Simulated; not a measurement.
# Ni2S4InFe, r2SCAN +U: a self-consistent calculation at fixed positions

Program: an electronic-structure code (development build), plane waves with its own PAW datasets. The cell is a known structure type with other elements put in, then strained and with its atoms displaced. It was generated, and needn't be a real material.

## Input

Lengths are in Å, energies in eV and positions fractional. Keys for the starting density, mixing and convergence are left out.

```yaml
crystal:
  lattice:
    - [5.383519, 0.027963, -0.019399]
    - [0.027963, 5.340713, -0.036056]
    - [-0.019399, -0.036056, 5.352423]
  atoms:
    - { symbol: Ni, position: [0.992339, 0.514237, 0.49117] }
    - { symbol: Ni, position: [0.496929, 0.003574, 0.491233] }
    - { symbol: S, position: [0.255878, 0.244149, 0.215709] }
    - { symbol: S, position: [0.282425, 0.754492, 0.754667] }
    - { symbol: S, position: [0.742795, 0.721242, 0.232991] }
    - { symbol: S, position: [0.772341, 0.26675, 0.758] }
    - { symbol: In, position: [0.05835, 0.009275, 0.997555] }
    - { symbol: Fe, position: [0.51733, 0.503673, 0.960457] }
kpoints:
  mp_grid: { grid: [4, 4, 4], shift: [0.5, 0.5, 0.5] }
magnetization:
  spin_polarized: true
scf:
  occupations: { method: fermi_dirac }
hamiltonian:
  pseudopotentials: { kind: paw }
  xc: r2scan
  hubbard:
    projectors: atomic
    sites: [{ species: Fe, l: d, u: 4.62, j: 0.83 }]
basis:
  ecutwfc: 500
```

## Result

- Free energy: -25411.3011 eV per cell, -3176.4126 eV per atom (its zero depends on the PAW datasets)
- Energy extrapolated to zero smearing: -25411.2465 eV per cell
- Valence electrons: 89
- k-points at the start of the run: 32
- Spin: collinear
- Total spin moment of the cell: about -1.0 μB

Electrons near each atom are the smooth valence density's integral over a sphere (radii in Å: Ni 1.38, S 1.32, In 1.40, Fe 1.40). The spheres may overlap, only waves up to 11 Å⁻¹ are summed, and the values aren't ionic charges. The spin moments are the program's own, from other spheres that don't overlap.

| Atom | Electrons | Spin moment, μB |
|---|---|---|
| Ni 1 | 17.46 | 1.12 |
| Ni 2 | 17.38 | 1.16 |
| S 3 | 5.83 | 0.02 |
| S 4 | 5.74 | 0.01 |
| S 5 | 5.51 | 0.07 |
| S 6 | 5.59 | 0.04 |
| In 7 | 12.12 | 0.00 |
| Fe 8 | 15.84 | -3.12 |

Eigenvalues of the Hubbard occupation matrices (spin up; spin down):

- Fe 8 3d: 0.11 0.12 0.18 0.37 0.97; 0.98 0.99 0.99 0.99 0.99

Long-wave Fourier components of the smooth valence density, as its integral over the cell times exp(-iG·r), in electrons:

| h k l | d, Å | Re | Im |
|---|---|---|---|
| 1 0 0 | 5.383 | -4.84 | -1.67 |
| 0 0 1 | 5.352 | -6.38 | 1.92 |
| 0 1 0 | 5.340 | -4.52 | 0.75 |
| 1 1 0 | 3.811 | -9.20 | -7.30 |
| 1 0 -1 | 3.809 | -3.65 | 0.27 |
| 0 1 -1 | 3.806 | -3.38 | 1.00 |
| 1 0 1 | 3.782 | -4.17 | -5.58 |
| 1 -1 0 | 3.772 | -8.47 | -6.43 |
| 0 1 1 | 3.755 | -3.56 | -4.42 |
| 1 1 -1 | 3.126 | 43.9 | -20.9 |
| 1 -1 1 | 3.090 | 45.4 | -7.51 |
| 1 1 1 | 3.083 | 45.9 | 9.92 |
| 1 -1 -1 | 3.076 | 47.3 | 5.63 |
| 2 0 0 | 2.692 | 32.8 | -3.74 |

This state isn't known to be the ground state.
